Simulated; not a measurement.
# Ge8Er4Ru4, PBE: a self-consistent calculation at fixed positions

Program: an electronic-structure code (development build), plane waves with its own PAW datasets. The cell is a known structure type with other elements put in, then strained and with its atoms displaced. It was generated, and needn't be a real material.

## Input

Lengths are in Å, energies in eV and positions fractional. Keys for the starting density, mixing and convergence are left out.

```yaml
crystal:
  lattice:
    - [0.065818, 0.140619, 8.705953]
    - [4.090653, 0.062571, 0.031266]
    - [2.13021, 7.792314, -4.211591]
  atoms:
    - { symbol: Ge, position: [0.59179, 0.39775, 0.185008] }
    - { symbol: Ge, position: [0.421238, 0.582368, 0.845693] }
    - { symbol: Er, position: [0.719658, 0.763757, 0.406669] }
    - { symbol: Er, position: [0.259137, 0.237315, 0.582324] }
    - { symbol: Ge, position: [0.632046, 0.150901, 0.600791] }
    - { symbol: Ge, position: [0.056129, 0.76134, 0.410337] }
    - { symbol: Ge, position: [0.343969, 0.769467, 0.421296] }
    - { symbol: Ge, position: [0.961924, 0.196089, 0.597341] }
    - { symbol: Ru, position: [0.408051, 0.354424, 0.303058] }
    - { symbol: Ru, position: [0.106987, 0.621993, 0.705545] }
    - { symbol: Ru, position: [0.593887, 0.617976, 0.707839] }
    - { symbol: Ru, position: [0.887294, 0.389962, 0.245554] }
    - { symbol: Ge, position: [0.058407, 0.448153, 0.132605] }
    - { symbol: Ge, position: [0.912852, 0.590339, 0.847837] }
    - { symbol: Er, position: [0.289856, 0.99521, 0.024504] }
    - { symbol: Er, position: [0.713504, 0.996141, 0.996869] }
kpoints:
  mp_grid: { grid: [3, 5, 3], shift: [0.0, 0.0, 0.0] }
magnetization:
  spin_polarized: false
scf:
  occupations: { method: fermi_dirac }
  lower_state_search: "off"
hamiltonian:
  pseudopotentials: { kind: paw }
  xc: pbe
basis:
  ecutwfc: 420
```

## Result

- Free energy: -106222.9487 eV per cell, -6638.9343 eV per atom (its zero depends on the PAW datasets)
- Energy extrapolated to zero smearing: -106221.8700 eV per cell
- Valence electrons: 264
- k-points at the start of the run: 23
- Spin: not polarised

Electrons near each atom are the smooth valence density's integral over a sphere (radii in Å: Ge 1.40, Er 1.40, Ru 1.40). The spheres may overlap, only waves up to 11 Å⁻¹ are summed, and the values aren't ionic charges.

| Atom | Electrons |
|---|---|
| Ge 1 | 13.59 |
| Ge 2 | 13.37 |
| Er 3 | 20.24 |
| Er 4 | 20.45 |
| Ge 5 | 13.44 |
| Ge 6 | 13.51 |
| Ge 7 | 13.42 |
| Ge 8 | 13.41 |
| Ru 9 | 15.51 |
| Ru 10 | 15.61 |
| Ru 11 | 15.66 |
| Ru 12 | 15.64 |
| Ge 13 | 13.50 |
| Ge 14 | 13.18 |
| Er 15 | 20.04 |
| Er 16 | 20.10 |

Long-wave Fourier components of the smooth valence density, as its integral over the cell times exp(-iG·r), in electrons:

| h k l | d, Å | Re | Im |
|---|---|---|---|
| 0 0 1 | 7.826 | -21.5 | -2.36 |
| 1 0 0 | 7.710 | -6.85 | 0.72 |
| 1 0 -1 | 7.505 | -12.7 | 6.19 |
| 1 0 1 | 4.539 | 3.00 | 8.31 |
| 1 0 -2 | 4.413 | 8.86 | -0.41 |
| 2 0 -1 | 4.351 | -18.7 | 6.49 |
| 0 1 1 | 3.986 | -3.60 | 0.47 |
| 0 1 0 | 3.928 | -23.3 | 4.00 |
| 0 0 2 | 3.913 | 8.19 | -9.06 |
| 2 0 0 | 3.855 | -11.6 | -4.94 |
| 2 0 -2 | 3.752 | -10.9 | 1.99 |
| 1 1 0 | 3.721 | -19.7 | 3.59 |
| 1 -1 -1 | 3.680 | -7.59 | -8.46 |
| 1 1 1 | 3.416 | -3.31 | -4.64 |

This state isn't known to be the ground state.
